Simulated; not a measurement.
# Zn2Tb4S8, a composed functional: a self-consistent calculation at fixed positions

Program: an electronic-structure code (development build), plane waves with its own PAW datasets. The cell is a known structure type with other elements put in, at an estimated volume. It was generated, and needn't be a real material.

## Input

Lengths are in Å, energies in eV and positions fractional. Keys for the starting density, mixing and convergence are left out.

```yaml
crystal:
  lattice:
    - [0.0, 5.453675, 5.453675]
    - [5.453675, 0.0, 5.453675]
    - [5.453675, 5.453675, 0.0]
  atoms:
    - { symbol: Zn, position: [0.125, 0.125, 0.125] }
    - { symbol: Zn, position: [0.875, 0.875, 0.875] }
    - { symbol: Tb, position: [0.5, 0.5, 0.5] }
    - { symbol: Tb, position: [0.0, 0.5, 0.5] }
    - { symbol: Tb, position: [0.5, 0.5, 0.0] }
    - { symbol: Tb, position: [0.5, 0.0, 0.5] }
    - { symbol: S, position: [0.25958, 0.25958, 0.25958] }
    - { symbol: S, position: [0.27874, 0.74042, 0.74042] }
    - { symbol: S, position: [0.25958, 0.25958, 0.72126] }
    - { symbol: S, position: [0.74042, 0.27874, 0.74042] }
    - { symbol: S, position: [0.72126, 0.25958, 0.25958] }
    - { symbol: S, position: [0.74042, 0.74042, 0.74042] }
    - { symbol: S, position: [0.25958, 0.72126, 0.25958] }
    - { symbol: S, position: [0.74042, 0.74042, 0.27874] }
kpoints:
  mp_grid: { grid: [3, 3, 3], shift: [0.0, 0.0, 0.0] }
magnetization:
  spin_polarized: false
scf:
  occupations: { method: gaussian, width: 0.0149 }
  lower_state_search: "off"
hamiltonian:
  pseudopotentials: { kind: paw }
  xc: { exchange: { pbe: 0.75, rpw86: 0.25 }, correlation: pbe }
basis:
  ecutwfc: 420
```

## Result

- Free energy: -53735.5552 eV per cell, -3838.2539 eV per atom (its zero depends on the PAW datasets)
- Energy extrapolated to zero smearing: -53735.5477 eV per cell
- Valence electrons: 148
- k-points at the start of the run: 4
- Spin: not polarised

Electrons near each atom are the smooth valence density's integral over a sphere (radii in Å: Zn 1.40, Tb 1.40, S 1.32). The spheres may overlap, only waves up to 11 Å⁻¹ are summed, and the values aren't ionic charges.

| Atom | Electrons |
|---|---|
| Zn 1 | 10.95 |
| Zn 2 | 10.95 |
| Tb 3 | 17.05 |
| Tb 4 | 17.05 |
| Tb 5 | 17.05 |
| Tb 6 | 17.05 |
| S 7 | 5.44 |
| S 8 | 5.44 |
| S 9 | 5.44 |
| S 10 | 5.44 |
| S 11 | 5.44 |
| S 12 | 5.44 |
| S 13 | 5.44 |
| S 14 | 5.44 |

Long-wave Fourier components of the smooth valence density, as its integral over the cell times exp(-iG·r), in electrons:

| h k l | d, Å | Re | Im |
|---|---|---|---|
| 0 1 0 | 6.297 | -21.4 | 0.00 |
| 1 0 0 | 6.297 | -21.4 | 0.00 |
| 1 1 1 | 6.297 | 21.4 | 0.00 |
| 0 0 1 | 6.297 | -21.4 | 0.00 |
| 1 1 2 | 3.856 | -19.1 | 0.00 |
| 1 2 1 | 3.856 | -19.1 | 0.00 |
| 1 -1 0 | 3.856 | 19.1 | 0.00 |
| 2 1 1 | 3.856 | -19.1 | 0.00 |
| 0 1 -1 | 3.856 | 19.1 | 0.00 |
| 1 0 -1 | 3.856 | 19.1 | 0.00 |
| 0 2 1 | 3.289 | -36.4 | 0.00 |
| 2 0 1 | 3.289 | -36.4 | 0.00 |
| 1 2 2 | 3.289 | -36.4 | 0.00 |
| 2 1 2 | 3.289 | -36.4 | 0.00 |

A later search on this cell and these settings reached a state 8.3 meV per atom lower, so the state above isn't the ground state.
